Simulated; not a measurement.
# CrF6Mg, PBE +U: a self-consistent calculation at fixed positions

Program: an electronic-structure code (development build), plane waves with its own PAW datasets. The cell is strained, with displaced atoms. It was generated, and needn't be a real material.

## Input

Lengths are in Å, energies in eV and positions fractional. Keys for the starting density, mixing and convergence are left out.

```yaml
crystal:
  lattice:
    - [5.068931, 0.113912, -0.072352]
    - [-2.435814, 4.226414, 0.071453]
    - [-0.128029, -2.820523, 4.199306]
  atoms:
    - { symbol: Cr, position: [0.00175, 0.000595, 0.999911], spin: -0.27 }
    - { symbol: F, position: [0.236198, 0.894916, 0.760309] }
    - { symbol: F, position: [0.856092, 0.105918, 0.764035] }
    - { symbol: F, position: [0.651485, 0.515734, 0.757594] }
    - { symbol: F, position: [0.751351, 0.10583, 0.238352] }
    - { symbol: F, position: [0.140242, 0.88737, 0.246967] }
    - { symbol: F, position: [0.336436, 0.48155, 0.236346] }
    - { symbol: Mg, position: [0.503721, 0.001286, 0.500879] }
kpoints:
  mp_grid: { grid: [4, 5, 4], shift: [0.0, 0.0, 0.0] }
magnetization:
  spin_polarized: true
scf:
  occupations: { method: fermi_dirac }
hamiltonian:
  pseudopotentials: { kind: paw }
  xc: pbe
  hubbard:
    projectors: all-electron-ortho-atomic
    sites: [{ species: Cr, l: d, u_eff: 1.34 }]
basis:
  ecutwfc: 420
```

## Result

- Free energy: -10156.4908 eV per cell, -1269.5613 eV per atom (its zero depends on the PAW datasets)
- Valence electrons: 66
- Spin: collinear
- Total spin moment of the cell: about -2.0 μB

Electrons near each atom are the smooth valence density's integral over a sphere (radii in Å: Cr 1.40, F 0.96, Mg 1.40). The spheres may overlap, only waves up to 11 Å⁻¹ are summed, and the values aren't ionic charges. The spin moments are the program's own, from other spheres that don't overlap.

| Atom | Electrons | Spin moment, μB |
|---|---|---|
| Cr 1 | 15.42 | -1.55 |
| F 2 | 6.75 | -0.01 |
| F 3 | 6.80 | -0.01 |
| F 4 | 6.76 | -0.01 |
| F 5 | 6.75 | 0.00 |
| F 6 | 6.78 | 0.00 |
| F 7 | 6.77 | -0.01 |
| Mg 8 | 10.48 | 0.00 |

Eigenvalues of the Hubbard occupation matrices (spin up; spin down):

- Cr 1 3d: 0.16 0.16 0.20 0.28 0.29; 0.32 0.33 0.34 0.95 0.96

Long-wave Fourier components of the smooth valence density, as its integral over the cell times exp(-iG·r), in electrons:

| h k l | d, Å | Re | Im |
|---|---|---|---|
| 0 0 1 | 4.221 | 5.18 | 0.02 |
| 1 0 0 | 4.175 | 4.33 | -0.06 |
| 1 -1 0 | 4.091 | 3.34 | -0.03 |
| 0 1 -1 | 4.033 | 4.19 | -0.46 |
| 1 0 -1 | 3.669 | 25.0 | -0.04 |
| 0 1 0 | 3.575 | 24.2 | -0.03 |
| 1 -1 1 | 3.488 | 24.3 | 1.20 |
| 1 -1 -1 | 2.586 | 9.04 | -0.29 |
| 1 0 1 | 2.559 | 8.65 | -0.17 |
| 1 1 -1 | 2.536 | 1.71 | -0.59 |
| 2 -1 0 | 2.532 | 1.52 | -0.90 |
| 0 1 -2 | 2.524 | 9.45 | -0.99 |
| 1 -2 1 | 2.438 | 1.63 | 0.23 |
| 1 0 -2 | 2.217 | 0.52 | -0.46 |

This state isn't known to be the ground state.
